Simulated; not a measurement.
# Na5PdF6, PBE: a self-consistent calculation at fixed positions

Program: an electronic-structure code (development build), plane waves with its own PAW datasets. The cell is a known structure type with other elements put in, then strained and with its atoms displaced. It was generated, and needn't be a real material.

## Input

Lengths are in Å, energies in eV and positions fractional. Keys for the starting density, mixing and convergence are left out.

```yaml
crystal:
  lattice:
    - [3.183101, 4.603796, -0.0199]
    - [3.138483, -4.574732, 0.09741]
    - [2.163154, 0.080603, -5.313719]
  atoms:
    - { symbol: Na, position: [0.671354, 0.307679, 0.999656] }
    - { symbol: Na, position: [0.33606, 0.653809, 0.000446] }
    - { symbol: Na, position: [0.843844, 0.178036, 0.473142] }
    - { symbol: Na, position: [0.183003, 0.812048, 0.497337] }
    - { symbol: Na, position: [0.480475, 0.496293, 0.486671] }
    - { symbol: Pd, position: [0.025993, 0.000642, 0.999817] }
    - { symbol: F, position: [0.660805, 0.932765, 0.232433] }
    - { symbol: F, position: [0.070448, 0.334461, 0.794727] }
    - { symbol: F, position: [0.328964, 0.066002, 0.784983] }
    - { symbol: F, position: [0.925487, 0.659131, 0.22845] }
    - { symbol: F, position: [0.772446, 0.782382, 0.803249] }
    - { symbol: F, position: [0.20127, 0.203197, 0.208649] }
kpoints:
  mp_grid: { grid: [4, 4, 4], shift: [0.0, 0.0, 0.0] }
magnetization:
  spin_polarized: false
scf:
  occupations: { method: fermi_dirac }
  lower_state_search: "off"
hamiltonian:
  pseudopotentials: { kind: paw }
  xc: pbe
basis:
  ecutwfc: 420
```

## Result

- Free energy: -19258.1239 eV per cell, -1604.8437 eV per atom (its zero depends on the PAW datasets)
- Energy extrapolated to zero smearing: -19258.0611 eV per cell
- Valence electrons: 105
- k-points at the start of the run: 36
- Spin: not polarised

Electrons near each atom are the smooth valence density's integral over a sphere (radii in Å: Na 1.40, Pd 1.40, F 0.96). The spheres may overlap, only waves up to 11 Å⁻¹ are summed, and the values aren't ionic charges.

| Atom | Electrons |
|---|---|
| Na 1 | 8.40 |
| Na 2 | 8.40 |
| Na 3 | 8.42 |
| Na 4 | 8.33 |
| Na 5 | 8.40 |
| Pd 6 | 18.70 |
| F 7 | 6.74 |
| F 8 | 6.78 |
| F 9 | 6.89 |
| F 10 | 6.77 |
| F 11 | 6.70 |
| F 12 | 6.77 |

Long-wave Fourier components of the smooth valence density, as its integral over the cell times exp(-iG·r), in electrons:

| h k l | d, Å | Re | Im |
|---|---|---|---|
| 0 0 1 | 5.338 | 16.3 | -2.57 |
| 0 1 0 | 4.955 | 14.7 | -0.81 |
| 1 0 0 | 4.951 | 15.0 | -3.58 |
| 1 -1 0 | 4.588 | 15.1 | 1.15 |
| 1 0 1 | 4.405 | 14.2 | -1.80 |
| 0 1 1 | 4.319 | 12.9 | -1.86 |
| 1 -1 1 | 3.525 | 10.5 | -1.77 |
| 1 -1 -1 | 3.435 | 8.67 | -2.60 |
| 0 1 -1 | 3.194 | 5.98 | -1.13 |
| 1 0 -1 | 3.159 | 2.71 | -0.06 |
| 1 1 1 | 3.100 | 6.18 | -3.65 |
| 1 1 0 | 2.942 | 16.3 | -2.19 |
| 1 0 2 | 2.748 | -4.01 | -2.72 |
| 1 -2 0 | 2.715 | 1.83 | -3.39 |

This state isn't known to be the ground state.
